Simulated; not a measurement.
# Pt2O2Co6, PBE +U: a self-consistent calculation at fixed positions

Program: an electronic-structure code (development build), plane waves with its own PAW datasets. The cell is a known structure type with other elements put in, at an estimated volume. It was generated, and needn't be a real material.

## Input

Lengths are in Å, energies in eV and positions fractional. Keys for the starting density, mixing and convergence are left out.

```yaml
crystal:
  lattice:
    - [3.89144424, 3.89144424, 0.0]
    - [3.89144424, -3.89144424, 0.0]
    - [0.0, 0.0, 3.89144424]
  atoms:
    - { symbol: Pt, position: [0.0, 0.0, 0.0] }
    - { symbol: Pt, position: [0.5, 0.5, 0.0] }
    - { symbol: O, position: [0.0, 0.5, 0.5] }
    - { symbol: O, position: [0.5, 0.0, 0.5] }
    - { symbol: Co, position: [0.0, 0.5, 0.0], spin: 2.1 }
    - { symbol: Co, position: [0.5, 0.0, 0.0], spin: 2.1 }
    - { symbol: Co, position: [0.25, 0.75, 0.5], spin: 2.1 }
    - { symbol: Co, position: [0.75, 0.25, 0.5], spin: 2.1 }
    - { symbol: Co, position: [0.25, 0.25, 0.5], spin: 2.1 }
    - { symbol: Co, position: [0.75, 0.75, 0.5], spin: 2.1 }
  symmetry: { detect: false, time_reversal: true }
kpoints:
  mp_grid: { grid: [3, 3, 5], shift: [0.0, 0.0, 0.5] }
magnetization:
  spin_polarized: true
scf:
  occupations: { method: methfessel_paxton, width: 0.0101 }
hamiltonian:
  pseudopotentials: { kind: paw }
  xc: pbe
  hubbard:
    projectors: all-electron-ortho-atomic
    sites: [{ species: Co, l: d, u_eff: 1.51 }]
basis:
  ecutwfc: 420
```

## Result

- Free energy: -56928.2793 eV per cell, -5692.8279 eV per atom (its zero depends on the PAW datasets)
- Energy extrapolated to zero smearing: -56928.2792 eV per cell
- Valence electrons: 150
- k-points at the start of the run: 23
- Spin: collinear
- Total spin moment of the cell: about 10.6 μB

Electrons near each atom are the smooth valence density's integral over a sphere (radii in Å: Pt 1.40, O 0.95, Co 1.39). The spheres may overlap, only waves up to 11 Å⁻¹ are summed, and the values aren't ionic charges. The spin moments are the program's own, from other spheres that don't overlap.

| Atom | Electrons | Spin moment, μB |
|---|---|---|
| Pt 1 | 16.95 | 0.34 |
| Pt 2 | 16.95 | 0.34 |
| O 3 | 5.82 | -0.04 |
| O 4 | 5.82 | -0.04 |
| Co 5 | 16.90 | 1.53 |
| Co 6 | 16.90 | 1.53 |
| Co 7 | 16.90 | 1.57 |
| Co 8 | 16.87 | 1.76 |
| Co 9 | 16.90 | 1.57 |
| Co 10 | 16.87 | 1.76 |

Long-wave Fourier components of the smooth valence density, as its integral over the cell times exp(-iG·r), in electrons:

| h k l | d, Å | Re | Im |
|---|---|---|---|
| 1 1 0 | 3.891 | -11.4 | 0.00 |
| 0 0 1 | 3.891 | -11.3 | 0.00 |
| 1 -1 0 | 3.891 | -11.4 | 0.00 |
| 1 0 1 | 3.177 | 0.00 | 0.04 |
| 1 0 -1 | 3.177 | 0.00 | 0.04 |
| 1 1 1 | 2.752 | 4.01 | 0.00 |
| 1 1 -1 | 2.752 | 4.01 | 0.00 |
| 2 0 0 | 2.752 | 4.06 | 0.00 |
| 0 2 0 | 2.752 | 4.09 | 0.00 |
| 1 -1 1 | 2.752 | 4.01 | 0.00 |
| 1 -1 -1 | 2.752 | 4.01 | 0.00 |
| 2 -1 0 | 2.461 | 0.00 | 0.05 |
| 1 2 0 | 2.461 | 0.00 | 0.03 |
| 1 -2 0 | 2.461 | 0.00 | 0.03 |

This state isn't known to be the ground state.
